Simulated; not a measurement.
# Se2PdO3, PBE: a self-consistent calculation at fixed positions

Program: an electronic-structure code (development build), plane waves with its own PAW datasets. The cell is a known structure type with other elements put in, then strained and with its atoms displaced. It was generated, and needn't be a real material.

## Input

Lengths are in Å, energies in eV and positions fractional. Keys for the starting density, mixing and convergence are left out.

```yaml
crystal:
  lattice:
    - [0.071499, 0.028266, 3.559868]
    - [-0.041982, -3.950104, -0.030062]
    - [5.855763, 2.029525, -1.640635]
  atoms:
    - { symbol: Se, position: [0.431548, 0.368247, 0.738656] }
    - { symbol: Se, position: [0.705633, 0.638672, 0.274648] }
    - { symbol: Pd, position: [0.997244, 0.97564, 0.990772] }
    - { symbol: O, position: [0.96417, 0.441854, 0.962202] }
    - { symbol: O, position: [0.166616, 0.148801, 0.307264] }
    - { symbol: O, position: [0.824197, 0.900073, 0.692909] }
kpoints:
  mp_grid: { grid: [5, 5, 3], shift: [0.5, 0.5, 0.5] }
magnetization:
  spin_polarized: false
scf:
  occupations: { method: fermi_dirac }
  lower_state_search: "off"
hamiltonian:
  pseudopotentials: { kind: paw }
  xc: pbe
basis:
  ecutwfc: 420
```

## Result

- Free energy: -19602.0556 eV per cell, -3267.0093 eV per atom (its zero depends on the PAW datasets)
- Energy extrapolated to zero smearing: -19601.9820 eV per cell
- Valence electrons: 68
- k-points at the start of the run: 38
- Spin: not polarised

Electrons near each atom are the smooth valence density's integral over a sphere (radii in Å: Se 1.40, Pd 1.40, O 0.95). The spheres may overlap, only waves up to 11 Å⁻¹ are summed, and the values aren't ionic charges.

| Atom | Electrons |
|---|---|
| Se 1 | 14.70 |
| Se 2 | 14.54 |
| Pd 3 | 18.32 |
| O 4 | 5.67 |
| O 5 | 5.50 |
| O 6 | 5.60 |

Long-wave Fourier components of the smooth valence density, as its integral over the cell times exp(-iG·r), in electrons:

| h k l | d, Å | Re | Im |
|---|---|---|---|
| 0 0 1 | 5.866 | 14.0 | 2.29 |
| 0 1 -1 | 3.768 | -3.81 | -0.33 |
| 0 1 0 | 3.718 | -0.45 | -0.37 |
| 1 0 0 | 3.444 | 7.88 | 7.68 |
| 1 0 -1 | 3.366 | 8.71 | 5.51 |
| 0 0 2 | 2.933 | -11.9 | 5.02 |
| 0 1 -2 | 2.809 | 15.1 | 3.16 |
| 0 1 1 | 2.749 | 16.3 | 0.08 |
| 1 0 1 | 2.687 | 20.7 | -5.21 |
| 1 -1 0 | 2.663 | 32.1 | -7.30 |
| 1 1 -1 | 2.624 | 32.2 | -9.01 |
| 1 0 -2 | 2.579 | 21.1 | -7.57 |
| 1 -1 1 | 2.467 | -0.67 | -0.75 |
| 1 1 0 | 2.409 | 1.90 | 0.95 |

This state isn't known to be the ground state.
